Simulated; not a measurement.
# Mn12Y, r2SCAN: a self-consistent calculation at fixed positions

Program: an electronic-structure code (development build), plane waves with its own PAW datasets. The cell is a slab in vacuum. It was generated, and needn't be a real material.

## Input

Lengths are in Å, energies in eV and positions fractional. Keys for the starting density, mixing and convergence are left out.

```yaml
crystal:
  lattice:
    - [4.920959, 0.0, 0.0]
    - [2.439963, -6.170654, 0.0]
    - [0.0, 0.0, 16.552594]
  atoms:
    - { symbol: Mn, position: [0.937988, 0.791246, 0.124039] }
    - { symbol: Mn, position: [0.910954, 0.768556, 0.285113] }
    - { symbol: Mn, position: [0.719351, 0.222225, 0.296598] }
    - { symbol: Mn, position: [0.64547, 0.23794, 0.124939] }
    - { symbol: "Y", position: [0.246193, 0.029727, 0.211199] }
    - { symbol: Mn, position: [0.295305, 0.491628, 0.221079] }
    - { symbol: Mn, position: [0.537291, 0.981228, 0.040237] }
    - { symbol: Mn, position: [0.710645, 0.518377, 0.225569] }
    - { symbol: Mn, position: [0.054457, 0.02823, 0.029263] }
    - { symbol: Mn, position: [0.147509, 0.309955, 0.342622] }
    - { symbol: Mn, position: [0.045646, 0.386325, 0.092753] }
    - { symbol: Mn, position: [0.455882, 0.649205, 0.083614] }
    - { symbol: Mn, position: [0.467842, 0.67294, 0.357437] }
kpoints:
  mp_grid: { grid: [4, 3, 1], shift: [0.0, 0.0, 0.0] }
magnetization:
  spin_polarized: false
scf:
  occupations: { method: cold, width: 0.0892 }
  lower_state_search: "off"
hamiltonian:
  pseudopotentials: { kind: paw }
  xc: r2scan
basis:
  ecutwfc: 500
```

## Result

- Free energy: -50681.8529 eV per cell, -3898.6041 eV per atom (its zero depends on the PAW datasets)
- Energy extrapolated to zero smearing: -50681.8543 eV per cell
- Valence electrons: 191
- k-points at the start of the run: 7
- Spin: not polarised

Electrons near each atom are the smooth valence density's integral over a sphere (radii in Å: Mn 1.40, Y 1.40). The spheres may overlap, only waves up to 11 Å⁻¹ are summed, and the values aren't ionic charges.

| Atom | Electrons |
|---|---|
| Mn 1 | 14.61 |
| Mn 2 | 14.38 |
| Mn 3 | 14.48 |
| Mn 4 | 14.60 |
| Y 5 | 8.91 |
| Mn 6 | 14.98 |
| Mn 7 | 14.57 |
| Mn 8 | 14.99 |
| Mn 9 | 14.48 |
| Mn 10 | 14.15 |
| Mn 11 | 14.32 |
| Mn 12 | 14.36 |
| Mn 13 | 13.99 |

Long-wave Fourier components of the smooth valence density, as its integral over the cell times exp(-iG·r), in electrons:

| h k l | d, Å | Re | Im |
|---|---|---|---|
| 0 0 1 | 16.553 | 57.6 | -135 |
| 0 0 2 | 8.276 | -30.5 | -38.9 |
| 0 1 0 | 6.171 | -12.7 | -0.52 |
| 0 1 1 | 5.782 | 15.4 | 25.1 |
| 0 1 -1 | 5.782 | 18.2 | -22.9 |
| 0 0 3 | 5.518 | 24.8 | -20.9 |
| 0 1 2 | 4.947 | 34.5 | -0.19 |
| 0 1 -2 | 4.947 | 31.1 | 6.14 |
| 1 0 0 | 4.576 | 0.69 | 5.57 |
| 1 1 0 | 4.566 | 10.2 | -1.54 |
| 1 0 1 | 4.411 | 10.4 | 2.03 |
| 1 0 -1 | 4.411 | -4.51 | 3.90 |
| 1 1 1 | 4.401 | 7.70 | -6.70 |
| 1 1 -1 | 4.401 | -1.65 | 10.0 |

This state isn't known to be the ground state.
